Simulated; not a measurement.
# Zn2Zr2, a composed functional: a self-consistent calculation at fixed positions

Program: an electronic-structure code (development build), plane waves with its own PAW datasets. The cell is strained, with displaced atoms. It was generated, and needn't be a real material.

## Input

Lengths are in Å, energies in eV and positions fractional. Keys for the starting density, mixing and convergence are left out.

```yaml
crystal:
  lattice:
    - [6.859096, 0.009735, 0.000853]
    - [0.004868, 3.410025, 0.047916]
    - [0.000426, 0.047916, 3.419425]
  atoms:
    - { symbol: Zn, position: [0.008531, 0.026235, 0.99434] }
    - { symbol: Zn, position: [0.488466, 0.959587, 0.074271] }
    - { symbol: Zr, position: [0.256993, 0.442726, 0.501655] }
    - { symbol: Zr, position: [0.707469, 0.470761, 0.526348] }
kpoints:
  mp_grid: { grid: [2, 3, 3], shift: [0, 0, 0] }
magnetization:
  spin_polarized: false
scf:
  occupations: { method: fermi_dirac, width: 0.0274 }
hamiltonian:
  pseudopotentials: { kind: paw }
  xc: { exchange: pbe, correlation: pbe, exx: { coeff: 0.422 } }
basis:
  ecutwfc: 420
```

## Result

The hybrid ran on the mesh above. Its free energy and density were then corrected to a 3×5×5 mesh, by adding the change that a PBE run showed between the two meshes.

- Free energy: -15012.9989 eV per cell, -3753.2497 eV per atom (its zero depends on the PAW datasets)
- Valence electrons: 48
- k-points at the start of the run: 10
- Spin: not polarised

Electrons near each atom are the smooth valence density's integral over a sphere (radii in Å: Zn 1.40, Zr 1.40). The spheres may overlap, only waves up to 11 Å⁻¹ are summed, and the values aren't ionic charges.

| Atom | Electrons |
|---|---|
| Zn 1 | 11.23 |
| Zn 2 | 11.52 |
| Zr 3 | 9.88 |
| Zr 4 | 9.83 |

Long-wave Fourier components of the smooth valence density, as its integral over the cell times exp(-iG·r), in electrons:

| h k l | d, Å | Re | Im |
|---|---|---|---|
| 1 0 0 | 6.859 | -3.13 | -1.77 |
| 2 0 0 | 3.429 | 5.65 | -2.54 |
| 0 0 1 | 3.418 | 3.86 | -2.63 |
| 0 1 0 | 3.409 | 4.91 | -2.83 |
| 1 0 1 | 3.060 | 1.60 | 3.22 |
| 1 0 -1 | 3.059 | 3.90 | -4.66 |
| 1 1 0 | 3.056 | 1.00 | -4.32 |
| 1 -1 0 | 3.049 | 2.95 | 2.07 |
| 0 1 1 | 2.448 | 23.2 | -0.98 |
| 2 0 1 | 2.421 | 22.7 | -1.78 |
| 2 1 0 | 2.421 | 21.3 | 4.85 |
| 2 0 -1 | 2.421 | 20.9 | 5.63 |
| 2 -1 0 | 2.414 | 22.6 | -0.78 |
| 0 1 -1 | 2.381 | 20.5 | 6.32 |

This state isn't known to be the ground state.
